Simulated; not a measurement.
# O6CoReSr2, a composed functional: a self-consistent calculation at fixed positions

Program: an electronic-structure code (development build), plane waves with its own PAW datasets. The cell is strained, with displaced atoms. It was generated, and needn't be a real material.

## Input

Lengths are in Å, energies in eV and positions fractional. Keys for the starting density, mixing and convergence are left out.

```yaml
crystal:
  lattice:
    - [0.02175, 5.575808, 0.021608]
    - [5.350939, 0.02175, 0.001141]
    - [2.685529, 2.783336, -3.956072]
  atoms:
    - { symbol: O, position: [0.23965, 0.283907, 0.983311] }
    - { symbol: O, position: [0.285294, 0.766138, 0.007299] }
    - { symbol: O, position: [0.74895, 0.692628, 0.016697] }
    - { symbol: O, position: [0.690873, 0.219265, 0.983503] }
    - { symbol: Co, position: [0.001206, 0.990669, 0.027045] }
    - { symbol: Re, position: [0.499269, 0.507111, 0.001959] }
    - { symbol: Sr, position: [0.757837, 0.248689, 0.486667] }
    - { symbol: Sr, position: [0.211414, 0.744147, 0.519911] }
    - { symbol: O, position: [0.262536, 0.257456, 0.481473] }
    - { symbol: O, position: [0.732474, 0.728772, 0.548805] }
kpoints:
  mp_grid: { grid: [4, 4, 5], shift: [0.5, 0.5, 0.0] }
magnetization:
  spin_polarized: false
scf:
  occupations: { method: cold, width: 0.0169 }
  lower_state_search: "off"
hamiltonian:
  pseudopotentials: { kind: paw }
  xc: { exchange: rpw86, correlation: vwn5 }
basis:
  ecutwfc: 420
```

## Result

- Free energy: -26954.0196 eV per cell, -2695.4020 eV per atom (its zero depends on the PAW datasets)
- Energy extrapolated to zero smearing: -26954.0197 eV per cell
- Valence electrons: 88
- k-points at the start of the run: 40
- Spin: not polarised

Electrons near each atom are the smooth valence density's integral over a sphere (radii in Å: O 0.95, Co 1.39, Re 1.40, Sr 1.40). The spheres may overlap, only waves up to 11 Å⁻¹ are summed, and the values aren't ionic charges.

| Atom | Electrons |
|---|---|
| O 1 | 5.82 |
| O 2 | 5.88 |
| O 3 | 5.91 |
| O 4 | 5.82 |
| Co 5 | 16.90 |
| Re 6 | 15.46 |
| Sr 7 | 8.10 |
| Sr 8 | 8.09 |
| O 9 | 5.81 |
| O 10 | 5.90 |

Long-wave Fourier components of the smooth valence density, as its integral over the cell times exp(-iG·r), in electrons:

| h k l | d, Å | Re | Im |
|---|---|---|---|
| 1 0 0 | 4.579 | 1.78 | -0.26 |
| 1 0 1 | 4.545 | -0.82 | -2.77 |
| 0 1 0 | 4.437 | 1.13 | 1.02 |
| 0 1 1 | 4.436 | 1.61 | -0.95 |
| 0 0 1 | 3.967 | 22.4 | -0.99 |
| 1 1 1 | 3.876 | 20.8 | -3.49 |
| 1 -1 0 | 3.845 | 21.8 | -2.25 |
| 2 0 1 | 2.788 | 21.0 | -3.21 |
| 1 1 0 | 2.780 | 18.7 | 0.86 |
| 1 -1 -1 | 2.768 | 18.8 | 1.62 |
| 1 1 2 | 2.765 | 17.3 | -1.83 |
| 1 -1 1 | 2.754 | 18.4 | -1.84 |
| 0 2 1 | 2.675 | 20.1 | -3.28 |
| 1 0 -1 | 2.397 | 3.15 | 1.67 |

This state isn't known to be the ground state.
